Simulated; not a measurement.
# O8Te2Li2, a composed functional: a self-consistent calculation at fixed positions

Program: an electronic-structure code (development build), plane waves with its own PAW datasets. The cell is a known structure type with other elements put in, at an estimated volume, with no exact symmetry. It was generated, and needn't be a real material.

## Input

Lengths are in Å, energies in eV and positions fractional. Keys for the starting density, mixing and convergence are left out.

```yaml
crystal:
  lattice:
    - [4.10299, 0.0, 0.0]
    - [-0.078217, 6.311304, 0.0]
    - [-2.008195, -3.160376, 5.862245]
  atoms:
    - { symbol: O, position: [0.358, 0.786, 0.207] }
    - { symbol: Te, position: [0.3593, 0.113, 0.2257] }
    - { symbol: O, position: [0.832, 0.251, 0.494] }
    - { symbol: O, position: [0.695, 0.057, 0.1] }
    - { symbol: O, position: [0.353, 0.422, 0.22] }
    - { symbol: O, position: [0.84, 0.758, 0.508] }
    - { symbol: Li, position: [0.8841, 0.373, 0.7582] }
    - { symbol: Te, position: [0.6364, 0.8902, 0.7798] }
    - { symbol: O, position: [0.098, 0.958, 0.906] }
    - { symbol: O, position: [0.644, 0.578, 0.787] }
    - { symbol: O, position: [0.626, 0.195, 0.769] }
    - { symbol: Li, position: [0.6283, 0.6174, 0.2464] }
kpoints:
  mp_grid: { grid: [5, 3, 3], shift: [0.0, 0.0, 0.0] }
magnetization:
  spin_polarized: false
scf:
  occupations: { method: tetrahedron }
  lower_state_search: "off"
hamiltonian:
  pseudopotentials: { kind: paw }
  xc: { exchange: pbe, correlation: lyp }
basis:
  ecutwfc: 420
```

## Result

- Free energy: -18889.3546 eV per cell, -1574.1129 eV per atom (its zero depends on the PAW datasets)
- Valence electrons: 86
- k-points at the start of the run: 23
- Spin: not polarised

Electrons near each atom are the smooth valence density's integral over a sphere (radii in Å: O 0.95, Te 1.40, Li 1.40). The spheres may overlap, only waves up to 11 Å⁻¹ are summed, and the values aren't ionic charges.

| Atom | Electrons |
|---|---|
| O 1 | 5.55 |
| Te 2 | 14.90 |
| O 3 | 5.50 |
| O 4 | 5.95 |
| O 5 | 5.59 |
| O 6 | 5.49 |
| Li 7 | 6.45 |
| Te 8 | 14.90 |
| O 9 | 5.95 |
| O 10 | 5.55 |
| O 11 | 5.59 |
| Li 12 | 6.62 |

Long-wave Fourier components of the smooth valence density, as its integral over the cell times exp(-iG·r), in electrons:

| h k l | d, Å | Re | Im |
|---|---|---|---|
| 0 0 1 | 5.862 | 7.08 | -0.08 |
| 0 1 -1 | 5.559 | 20.2 | -0.11 |
| 0 1 0 | 5.555 | 20.3 | -0.62 |
| 1 0 0 | 3.873 | -19.2 | 12.9 |
| 1 0 -1 | 3.872 | 19.1 | -13.1 |
| 1 -1 0 | 3.459 | 0.02 | 0.10 |
| 1 1 -1 | 3.421 | 0.10 | 0.03 |
| 0 1 -2 | 3.324 | 1.55 | 0.84 |
| 0 1 1 | 3.321 | 1.16 | 1.38 |
| 0 2 -1 | 3.156 | 28.1 | -1.33 |
| 1 -1 1 | 2.981 | -6.63 | -0.23 |
| 1 -1 -1 | 2.978 | 6.87 | 1.15 |
| 1 1 0 | 2.954 | -7.28 | 0.03 |
| 1 1 -2 | 2.954 | 7.12 | 0.83 |

This state isn't known to be the ground state.
